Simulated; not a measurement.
# Cs2FeSe6Na, a composed functional: a self-consistent calculation at fixed positions

Program: an electronic-structure code (development build), plane waves with its own PAW datasets. The cell is a known structure type with other elements put in, at an estimated volume. It was generated, and needn't be a real material.

## Input

Lengths are in Å, energies in eV and positions fractional. Keys for the starting density, mixing and convergence are left out.

```yaml
crystal:
  lattice:
    - [0.0, 5.036314, 5.036314]
    - [5.036314, 0.0, 5.036314]
    - [5.036314, 5.036314, 0.0]
  atoms:
    - { symbol: Cs, position: [0.25, 0.25, 0.25] }
    - { symbol: Cs, position: [0.75, 0.75, 0.75] }
    - { symbol: Fe, position: [0.0, 0.0, 0.0] }
    - { symbol: Se, position: [0.7769, 0.2231, 0.2231] }
    - { symbol: Se, position: [0.2231, 0.7769, 0.2231] }
    - { symbol: Se, position: [0.2231, 0.7769, 0.7769] }
    - { symbol: Se, position: [0.7769, 0.2231, 0.7769] }
    - { symbol: Se, position: [0.2231, 0.2231, 0.7769] }
    - { symbol: Se, position: [0.7769, 0.7769, 0.2231] }
    - { symbol: Na, position: [0.5, 0.5, 0.5] }
kpoints:
  mp_grid: { grid: [3, 3, 3], shift: [0.0, 0.0, 0.0] }
magnetization:
  spin_polarized: false
scf:
  occupations: { method: fermi_dirac }
  lower_state_search: "off"
hamiltonian:
  pseudopotentials: { kind: paw }
  xc: { exchange: r2scan, correlation: pbesol }
basis:
  ecutwfc: 500
```

## Result

- Free energy: -50279.2154 eV per cell, -5027.9215 eV per atom (its zero depends on the PAW datasets)
- Energy extrapolated to zero smearing: -50278.9388 eV per cell
- Valence electrons: 139
- k-points at the start of the run: 4
- Spin: not polarised

Electrons near each atom are the smooth valence density's integral over a sphere (radii in Å: Cs 1.40, Fe 1.40, Se 1.40, Na 1.40). The spheres may overlap, only waves up to 11 Å⁻¹ are summed, and the values aren't ionic charges.

| Atom | Electrons |
|---|---|
| Cs 1 | 6.71 |
| Cs 2 | 6.71 |
| Fe 3 | 16.68 |
| Se 4 | 14.99 |
| Se 5 | 14.99 |
| Se 6 | 14.99 |
| Se 7 | 14.99 |
| Se 8 | 14.99 |
| Se 9 | 14.99 |
| Na 10 | 8.37 |

Long-wave Fourier components of the smooth valence density, as its integral over the cell times exp(-iG·r), in electrons:

| h k l | d, Å | Re | Im |
|---|---|---|---|
| 0 0 1 | 5.815 | 20.7 | 0.00 |
| 0 1 0 | 5.815 | 20.7 | 0.00 |
| 1 0 0 | 5.815 | 20.7 | 0.00 |
| 1 1 1 | 5.815 | 20.7 | 0.00 |
| 0 1 1 | 5.036 | 39.0 | 0.00 |
| 1 0 1 | 5.036 | 39.0 | 0.00 |
| 1 1 0 | 5.036 | 39.0 | 0.00 |
| 1 2 1 | 3.561 | 6.15 | 0.00 |
| 2 1 1 | 3.561 | 6.15 | 0.00 |
| 0 1 -1 | 3.561 | 6.15 | 0.00 |
| 1 0 -1 | 3.561 | 6.15 | 0.00 |
| 1 1 2 | 3.561 | 6.15 | 0.00 |
| 1 -1 0 | 3.561 | 6.15 | 0.00 |
| 0 1 2 | 3.037 | 1.62 | 0.00 |

This state isn't known to be the ground state.
